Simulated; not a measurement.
# K3PdS2O8, r2SCAN: a self-consistent calculation at fixed positions

Program: an electronic-structure code (development build), plane waves with its own PAW datasets. The cell is a known structure type with other elements put in, at an estimated volume. It was generated, and needn't be a real material.

## Input

Lengths are in Å, energies in eV and positions fractional. Keys for the starting density, mixing and convergence are left out.

```yaml
crystal:
  lattice:
    - [2.837737, 4.915104, 0.0]
    - [-2.837737, 4.915104, 0.0]
    - [0.0, 0.0, 7.303048]
  atoms:
    - { symbol: K, position: [0.0, 0.0, 0.0] }
    - { symbol: Pd, position: [0.0, 0.0, 0.5] }
    - { symbol: K, position: [0.66667, 0.66666, 0.6831] }
    - { symbol: K, position: [0.33333, 0.33334, 0.3169] }
    - { symbol: S, position: [0.66667, 0.66666, 0.2338] }
    - { symbol: S, position: [0.33333, 0.33334, 0.7662] }
    - { symbol: O, position: [0.66667, 0.66666, 0.0316] }
    - { symbol: O, position: [0.33333, 0.33334, 0.9684] }
    - { symbol: O, position: [0.8073, 0.3854, 0.3018] }
    - { symbol: O, position: [0.8073, 0.8073, 0.3018] }
    - { symbol: O, position: [0.3854, 0.8073, 0.3018] }
    - { symbol: O, position: [0.1927, 0.6146, 0.6982] }
    - { symbol: O, position: [0.6146, 0.1927, 0.6982] }
    - { symbol: O, position: [0.1927, 0.1927, 0.6982] }
kpoints:
  mp_grid: { grid: [4, 4, 3], shift: [0.0, 0.0, 0.5] }
magnetization:
  spin_polarized: false
scf:
  occupations: { method: cold, width: 0.2662 }
  lower_state_search: "off"
hamiltonian:
  pseudopotentials: { kind: paw }
  xc: r2scan
basis:
  ecutwfc: 500
```

## Result

- Free energy: -17975.3659 eV per cell, -1283.9547 eV per atom (its zero depends on the PAW datasets)
- Energy extrapolated to zero smearing: -17975.3458 eV per cell
- Valence electrons: 105
- k-points at the start of the run: 9
- Spin: not polarised

Electrons near each atom are the smooth valence density's integral over a sphere (radii in Å: K 1.40, Pd 1.40, S 1.32, O 0.95). The spheres may overlap, only waves up to 11 Å⁻¹ are summed, and the values aren't ionic charges.

| Atom | Electrons |
|---|---|
| K 1 | 7.81 |
| Pd 2 | 16.91 |
| K 3 | 7.87 |
| K 4 | 7.87 |
| S 5 | 10.36 |
| S 6 | 10.36 |
| O 7 | 5.96 |
| O 8 | 5.96 |
| O 9 | 5.99 |
| O 10 | 5.99 |
| O 11 | 5.99 |
| O 12 | 5.99 |
| O 13 | 5.99 |
| O 14 | 5.99 |

Long-wave Fourier components of the smooth valence density, as its integral over the cell times exp(-iG·r), in electrons:

| h k l | d, Å | Re | Im |
|---|---|---|---|
| 0 0 1 | 7.303 | -13.8 | 0.00 |
| 0 1 0 | 4.915 | 5.05 | 0.00 |
| 1 0 0 | 4.915 | 5.05 | 0.00 |
| 1 1 0 | 4.915 | 5.05 | 0.00 |
| 0 1 1 | 4.078 | -0.88 | 0.00 |
| 0 1 -1 | 4.078 | -20.0 | 0.00 |
| 1 0 1 | 4.078 | -0.88 | 0.00 |
| 1 0 -1 | 4.078 | -20.0 | 0.00 |
| 1 1 1 | 4.078 | -20.0 | 0.00 |
| 1 1 -1 | 4.078 | -0.88 | 0.00 |
| 0 0 2 | 3.651 | -9.08 | 0.00 |
| 0 1 2 | 2.931 | 21.6 | 0.00 |
| 0 1 -2 | 2.931 | 14.4 | 0.00 |
| 1 0 2 | 2.931 | 21.6 | 0.00 |

This state isn't known to be the ground state.
